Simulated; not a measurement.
# Li5O5Sb, PBE: a self-consistent calculation at fixed positions

Program: an electronic-structure code (development build), plane waves with its own PAW datasets. The cell is a slab in vacuum. It was generated, and needn't be a real material.

## Input

Lengths are in Å, energies in eV and positions fractional. Keys for the starting density, mixing and convergence are left out.

```yaml
crystal:
  lattice:
    - [7.053511, 0.0, 0.0]
    - [-0.210985, -5.264037, 0.0]
    - [0.0, 0.0, 10.273691]
  atoms:
    - { symbol: Li, position: [0.914935, 0.528282, 0.061391] }
    - { symbol: Li, position: [0.238067, 0.302728, 0.089036] }
    - { symbol: O, position: [0.390945, 0.038617, 0.204422] }
    - { symbol: O, position: [0.072714, 0.44754, 0.237044] }
    - { symbol: Sb, position: [0.24251, 0.744295, 0.216782] }
    - { symbol: O, position: [0.751453, 0.254855, 0.059441] }
    - { symbol: O, position: [0.402494, 0.592798, 0.084964] }
    - { symbol: Li, position: [0.578556, 0.913086, 0.066998] }
    - { symbol: Li, position: [0.572209, 0.355804, 0.189639] }
    - { symbol: Li, position: [0.914036, 0.165092, 0.22653] }
    - { symbol: O, position: [0.093068, 0.915442, 0.064383] }
kpoints:
  mp_grid: { grid: [3, 4, 1], shift: [0.0, 0.5, 0.0] }
magnetization:
  spin_polarized: false
scf:
  occupations: { method: fermi_dirac }
  lower_state_search: "off"
hamiltonian:
  pseudopotentials: { kind: paw }
  xc: pbe
basis:
  ecutwfc: 420
```

## Result

- Free energy: -10345.6390 eV per cell, -940.5126 eV per atom (its zero depends on the PAW datasets)
- Energy extrapolated to zero smearing: -10345.5510 eV per cell
- Valence electrons: 60
- k-points at the start of the run: 6
- Spin: not polarised

Electrons near each atom are the smooth valence density's integral over a sphere (radii in Å: Li 1.40, O 0.95, Sb 1.40). The spheres may overlap, only waves up to 11 Å⁻¹ are summed, and the values aren't ionic charges.

| Atom | Electrons |
|---|---|
| Li 1 | 3.18 |
| Li 2 | 3.29 |
| O 3 | 5.71 |
| O 4 | 5.66 |
| Sb 5 | 13.83 |
| O 6 | 5.52 |
| O 7 | 5.68 |
| Li 8 | 2.87 |
| Li 9 | 3.16 |
| Li 10 | 3.06 |
| O 11 | 5.50 |

Long-wave Fourier components of the smooth valence density, as its integral over the cell times exp(-iG·r), in electrons:

| h k l | d, Å | Re | Im |
|---|---|---|---|
| 0 0 1 | 10.274 | 30.3 | -41.8 |
| 1 0 0 | 7.048 | 1.54 | -17.8 |
| 1 0 1 | 5.812 | -17.8 | -4.32 |
| 1 0 -1 | 5.812 | 16.5 | -2.34 |
| 0 1 0 | 5.264 | -1.63 | 4.43 |
| 0 0 2 | 5.137 | -10.0 | -29.6 |
| 0 1 1 | 4.685 | 4.62 | 2.09 |
| 0 1 -1 | 4.685 | -4.55 | -1.18 |
| 1 -1 0 | 4.301 | -19.5 | 0.71 |
| 1 0 2 | 4.151 | -7.96 | 16.9 |
| 1 0 -2 | 4.151 | 6.09 | 11.7 |
| 1 1 0 | 4.139 | 14.3 | -1.43 |
| 1 -1 1 | 3.967 | -4.19 | 16.2 |
| 1 -1 -1 | 3.967 | -6.11 | -17.3 |

This state isn't known to be the ground state.
